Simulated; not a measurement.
# Br8Pa2, r2SCAN: a self-consistent calculation at fixed positions

Program: an electronic-structure code (development build), plane waves with its own PAW datasets. The cell is strained, with displaced atoms. It was generated, and needn't be a real material.

## Input

Lengths are in Å, energies in eV and positions fractional. Keys for the starting density, mixing and convergence are left out.

```yaml
crystal:
  lattice:
    - [-4.609037, 4.52081, 4.019243]
    - [4.501814, -4.3209, 3.678644]
    - [4.491318, 4.203181, -3.797551]
  atoms:
    - { symbol: Br, position: [0.361399, 0.871281, 0.552424] }
    - { symbol: Br, position: [0.781027, 0.718483, 0.407815] }
    - { symbol: Br, position: [0.715149, 0.824651, 0.906307] }
    - { symbol: Br, position: [0.786267, 0.378795, 0.054828] }
    - { symbol: Br, position: [0.642162, 0.21259, 0.456478] }
    - { symbol: Br, position: [0.213269, 0.615621, 0.907103] }
    - { symbol: Br, position: [0.226643, 0.208421, 0.089696] }
    - { symbol: Br, position: [0.18857, 0.253269, 0.566039] }
    - { symbol: Pa, position: [0.096233, 0.858956, 0.221737] }
    - { symbol: Pa, position: [0.908377, 0.184355, 0.790133] }
kpoints:
  mp_grid: { grid: [3, 3, 3], shift: [0.5, 0.0, 0.5] }
magnetization:
  spin_polarized: false
scf:
  occupations: { method: fermi_dirac }
  lower_state_search: "off"
hamiltonian:
  pseudopotentials: { kind: paw }
  xc: r2scan
basis:
  ecutwfc: 500
```

## Result

- Free energy: -49671.6625 eV per cell, -4967.1663 eV per atom (its zero depends on the PAW datasets)
- Energy extrapolated to zero smearing: -49671.4137 eV per cell
- Valence electrons: 82
- k-points at the start of the run: 14
- Spin: not polarised

Electrons near each atom are the smooth valence density's integral over a sphere (radii in Å: Br 1.40, Pa 1.40). The spheres may overlap, only waves up to 11 Å⁻¹ are summed, and the values aren't ionic charges.

| Atom | Electrons |
|---|---|
| Br 1 | 6.28 |
| Br 2 | 6.11 |
| Br 3 | 6.20 |
| Br 4 | 6.22 |
| Br 5 | 6.20 |
| Br 6 | 6.23 |
| Br 7 | 6.31 |
| Br 8 | 6.16 |
| Pa 9 | 9.69 |
| Pa 10 | 9.77 |

Long-wave Fourier components of the smooth valence density, as its integral over the cell times exp(-iG·r), in electrons:

| h k l | d, Å | Re | Im |
|---|---|---|---|
| 1 -1 0 | 6.338 | -0.45 | 0.32 |
| 0 0 1 | 6.178 | 2.72 | 0.65 |
| 1 0 -1 | 5.920 | 13.0 | 1.55 |
| 1 0 0 | 5.916 | 14.1 | 0.20 |
| 0 1 0 | 5.769 | 9.30 | -3.35 |
| 0 1 -1 | 5.625 | -14.6 | 1.17 |
| 1 -1 -1 | 4.494 | 22.3 | 8.67 |
| 1 -1 1 | 4.357 | -20.1 | 0.47 |
| 1 1 -1 | 3.844 | 0.14 | 1.23 |
| 2 -1 -1 | 3.645 | 3.54 | -0.28 |
| 2 -1 0 | 3.606 | 3.04 | -0.32 |
| 0 1 1 | 3.516 | 1.84 | -0.70 |
| 1 0 -2 | 3.516 | 2.26 | 1.15 |
| 1 0 1 | 3.514 | 3.87 | 0.08 |

This state isn't known to be the ground state.
